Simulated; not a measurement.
# Cs4F8O2Te2, a composed functional: a self-consistent calculation at fixed positions

Program: an electronic-structure code (development build), plane waves with its own PAW datasets. The cell is disordered. It was generated, and needn't be a real material.

## Input

Lengths are in Å, energies in eV and positions fractional. Keys for the starting density, mixing and convergence are left out.

```yaml
crystal:
  lattice:
    - [7.610318, 0.034382, -0.285949]
    - [0.710873, 6.394259, -1.499718]
    - [-1.095591, -0.50758, 7.480028]
  atoms:
    - { symbol: Cs, position: [0.464882, 0.371327, 0.056022] }
    - { symbol: Cs, position: [0.698803, 0.572892, 0.702329] }
    - { symbol: F, position: [0.448561, 0.916322, 0.869152] }
    - { symbol: F, position: [0.643645, 0.031591, 0.750459] }
    - { symbol: F, position: [0.108711, 0.568538, 0.868337] }
    - { symbol: F, position: [0.589924, 0.179596, 0.358408] }
    - { symbol: F, position: [0.61067, 0.7698, 0.079147] }
    - { symbol: F, position: [0.040273, 0.829717, 0.645695] }
    - { symbol: F, position: [0.972055, 0.527037, 0.015584] }
    - { symbol: F, position: [0.429749, 0.960876, 0.106799] }
    - { symbol: Cs, position: [0.974233, 0.087741, 0.018658] }
    - { symbol: Cs, position: [0.328133, 0.962855, 0.460856] }
    - { symbol: O, position: [0.794076, 0.287567, 0.347144] }
    - { symbol: O, position: [0.27434, 0.760469, 0.986181] }
    - { symbol: Te, position: [0.815362, 0.021524, 0.517588] }
    - { symbol: Te, position: [0.242995, 0.540925, 0.614686] }
kpoints:
  mp_grid: { grid: [3, 3, 3], shift: [0.0, 0.5, 0.5] }
magnetization:
  spin_polarized: false
scf:
  occupations: { method: fermi_dirac }
  lower_state_search: "off"
hamiltonian:
  pseudopotentials: { kind: paw }
  xc:
    exchange: { pbe: { weight: 1.0, kappa: 0.868, mu: 0.1753 } }
    correlation: pbe
basis:
  ecutwfc: 420
```

## Result

- Free energy: -43944.5273 eV per cell, -2746.5330 eV per atom (its zero depends on the PAW datasets)
- Energy extrapolated to zero smearing: -43944.2975 eV per cell
- Valence electrons: 136
- k-points at the start of the run: 14
- Spin: not polarised

Electrons near each atom are the smooth valence density's integral over a sphere (radii in Å: Cs 1.40, F 0.96, O 0.95, Te 1.40). The spheres may overlap, only waves up to 11 Å⁻¹ are summed, and the values aren't ionic charges.

| Atom | Electrons |
|---|---|
| Cs 1 | 6.71 |
| Cs 2 | 6.73 |
| F 3 | 6.59 |
| F 4 | 6.60 |
| F 5 | 6.56 |
| F 6 | 6.60 |
| F 7 | 6.57 |
| F 8 | 6.65 |
| F 9 | 6.59 |
| F 10 | 6.55 |
| Cs 11 | 6.72 |
| Cs 12 | 6.71 |
| O 13 | 5.33 |
| O 14 | 5.29 |
| Te 15 | 13.80 |
| Te 16 | 13.88 |

Long-wave Fourier components of the smooth valence density, as its integral over the cell times exp(-iG·r), in electrons:

| h k l | d, Å | Re | Im |
|---|---|---|---|
| 1 0 0 | 7.471 | -7.77 | 2.38 |
| 0 0 1 | 7.131 | 1.40 | 17.2 |
| 0 1 0 | 6.277 | 13.8 | 12.0 |
| 1 0 -1 | 5.606 | -16.1 | -19.5 |
| 0 1 -1 | 5.581 | 9.38 | 19.5 |
| 1 1 0 | 4.979 | 4.22 | 19.8 |
| 1 1 -1 | 4.921 | -3.09 | -21.3 |
| 1 0 1 | 4.803 | 1.60 | -0.53 |
| 1 -1 0 | 4.649 | -31.7 | 16.3 |
| 0 1 1 | 4.153 | -25.5 | 4.44 |
| 1 -1 1 | 4.126 | -15.2 | -6.28 |
| 2 0 0 | 3.735 | -2.27 | -0.03 |
| 1 -1 -1 | 3.699 | 1.73 | -2.94 |
| 0 1 -2 | 3.577 | -9.29 | -1.35 |

This state isn't known to be the ground state.
